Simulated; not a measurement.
# SmSi2Ru2, PBE: a self-consistent calculation at fixed positions

Program: an electronic-structure code (development build), plane waves with its own PAW datasets. The cell is disordered. It was generated, and needn't be a real material.

## Input

Lengths are in Å, energies in eV and positions fractional. Keys for the starting density, mixing and convergence are left out.

```yaml
crystal:
  lattice:
    - [4.245959, -0.908711, 1.189948]
    - [0.639889, 4.803531, -0.530985]
    - [-0.916717, 1.250422, 3.799351]
  atoms:
    - { symbol: Sm, position: [0.389258, 0.478472, 0.648499] }
    - { symbol: Si, position: [0.890827, 0.397859, 0.03256] }
    - { symbol: Si, position: [0.672903, 0.772754, 0.097562] }
    - { symbol: Ru, position: [0.193784, 0.94678, 0.148655] }
    - { symbol: Ru, position: [0.845206, 0.104092, 0.572771] }
kpoints:
  mp_grid: { grid: [4, 4, 5], shift: [0.0, 0.0, 0.0] }
magnetization:
  spin_polarized: false
scf:
  occupations: { method: fermi_dirac }
  lower_state_search: "off"
hamiltonian:
  pseudopotentials: { kind: paw }
  xc: pbe
basis:
  ecutwfc: 420
```

## Result

- Free energy: -21269.4084 eV per cell, -4253.8817 eV per atom (its zero depends on the PAW datasets)
- Energy extrapolated to zero smearing: -21269.0437 eV per cell
- Valence electrons: 56
- k-points at the start of the run: 42
- Spin: not polarised

Electrons near each atom are the smooth valence density's integral over a sphere (radii in Å: Sm 1.40, Si 1.40, Ru 1.40). The spheres may overlap, only waves up to 11 Å⁻¹ are summed, and the values aren't ionic charges.

| Atom | Electrons |
|---|---|
| Sm 1 | 13.93 |
| Si 2 | 3.72 |
| Si 3 | 3.87 |
| Ru 4 | 15.15 |
| Ru 5 | 15.20 |

Long-wave Fourier components of the smooth valence density, as its integral over the cell times exp(-iG·r), in electrons:

| h k l | d, Å | Re | Im |
|---|---|---|---|
| 0 1 0 | 4.779 | 8.86 | -4.30 |
| 1 0 0 | 4.478 | 3.15 | -5.46 |
| 0 0 1 | 4.043 | -6.60 | 3.02 |
| 1 -1 0 | 3.445 | 7.61 | 5.98 |
| 0 1 1 | 3.380 | 10.5 | -2.85 |
| 1 1 0 | 3.115 | 20.5 | 0.36 |
| 1 0 -1 | 3.016 | 7.14 | -2.32 |
| 1 0 1 | 2.986 | -4.25 | -13.3 |
| 0 1 -1 | 2.859 | -3.45 | 18.0 |
| 1 -1 -1 | 2.807 | 10.7 | -20.6 |
| 1 1 1 | 2.600 | -18.4 | -6.60 |
| 1 -1 1 | 2.470 | -15.6 | -9.39 |
| 0 2 0 | 2.390 | 13.9 | -0.27 |
| 1 1 -1 | 2.354 | 3.08 | -11.8 |

This state isn't known to be the ground state.
